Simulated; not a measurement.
# K2ScF6Na, PBE: a self-consistent calculation at fixed positions

Program: an electronic-structure code (development build), plane waves with its own PAW datasets. The cell is strained, with displaced atoms. It was generated, and needn't be a real material.

## Input

Lengths are in Å, energies in eV and positions fractional. Keys for the starting density, mixing and convergence are left out.

```yaml
crystal:
  lattice:
    - [0.021255, 4.256553, 4.360079]
    - [4.370049, 0.067774, 4.31356]
    - [4.395597, 4.235582, 0.042226]
  atoms:
    - { symbol: K, position: [0.252146, 0.28557, 0.219862] }
    - { symbol: K, position: [0.801457, 0.767376, 0.72572] }
    - { symbol: Sc, position: [0.011548, 0.964318, 0.023322] }
    - { symbol: F, position: [0.748768, 0.213587, 0.2545] }
    - { symbol: F, position: [0.244111, 0.785069, 0.207196] }
    - { symbol: F, position: [0.230505, 0.799583, 0.744062] }
    - { symbol: F, position: [0.786989, 0.242405, 0.756585] }
    - { symbol: F, position: [0.234884, 0.237122, 0.761993] }
    - { symbol: F, position: [0.789409, 0.739995, 0.219741] }
    - { symbol: Na, position: [0.496377, 0.489323, 0.507648] }
kpoints:
  mp_grid: { grid: [4, 4, 4], shift: [0.5, 0.0, 0.0] }
magnetization:
  spin_polarized: false
scf:
  occupations: { method: fermi_dirac }
  lower_state_search: "off"
hamiltonian:
  pseudopotentials: { kind: paw }
  xc: pbe
basis:
  ecutwfc: 420
```

## Result

- Free energy: -11563.5951 eV per cell, -1156.3595 eV per atom (its zero depends on the PAW datasets)
- Energy extrapolated to zero smearing: -11563.5951 eV per cell
- Valence electrons: 80
- k-points at the start of the run: 32
- Spin: not polarised

Electrons near each atom are the smooth valence density's integral over a sphere (radii in Å: K 1.40, Sc 1.40, F 0.96, Na 1.40). The spheres may overlap, only waves up to 11 Å⁻¹ are summed, and the values aren't ionic charges.

| Atom | Electrons |
|---|---|
| K 1 | 7.80 |
| K 2 | 7.81 |
| Sc 3 | 10.67 |
| F 4 | 6.71 |
| F 5 | 6.80 |
| F 6 | 6.73 |
| F 7 | 6.71 |
| F 8 | 6.71 |
| F 9 | 6.74 |
| Na 10 | 8.41 |

Long-wave Fourier components of the smooth valence density, as its integral over the cell times exp(-iG·r), in electrons:

| h k l | d, Å | Re | Im |
|---|---|---|---|
| 1 1 1 | 5.015 | 4.12 | -0.05 |
| 1 0 0 | 4.982 | 7.50 | -1.37 |
| 0 0 1 | 4.948 | 4.12 | -0.35 |
| 0 1 0 | 4.909 | 5.02 | 1.01 |
| 0 1 1 | 4.372 | 15.3 | 3.15 |
| 1 1 0 | 4.315 | 15.5 | 4.14 |
| 1 0 1 | 4.211 | 15.6 | -1.46 |
| 1 0 -1 | 3.073 | 11.9 | -4.07 |
| 1 2 1 | 3.069 | 12.5 | -4.17 |
| 1 1 2 | 3.050 | 12.5 | -0.46 |
| 2 1 1 | 3.046 | 11.9 | -0.12 |
| 1 -1 0 | 3.017 | 12.3 | -4.80 |
| 0 1 -1 | 2.983 | 11.1 | 1.20 |
| 1 2 2 | 2.636 | -3.14 | -0.21 |

This state isn't known to be the ground state.
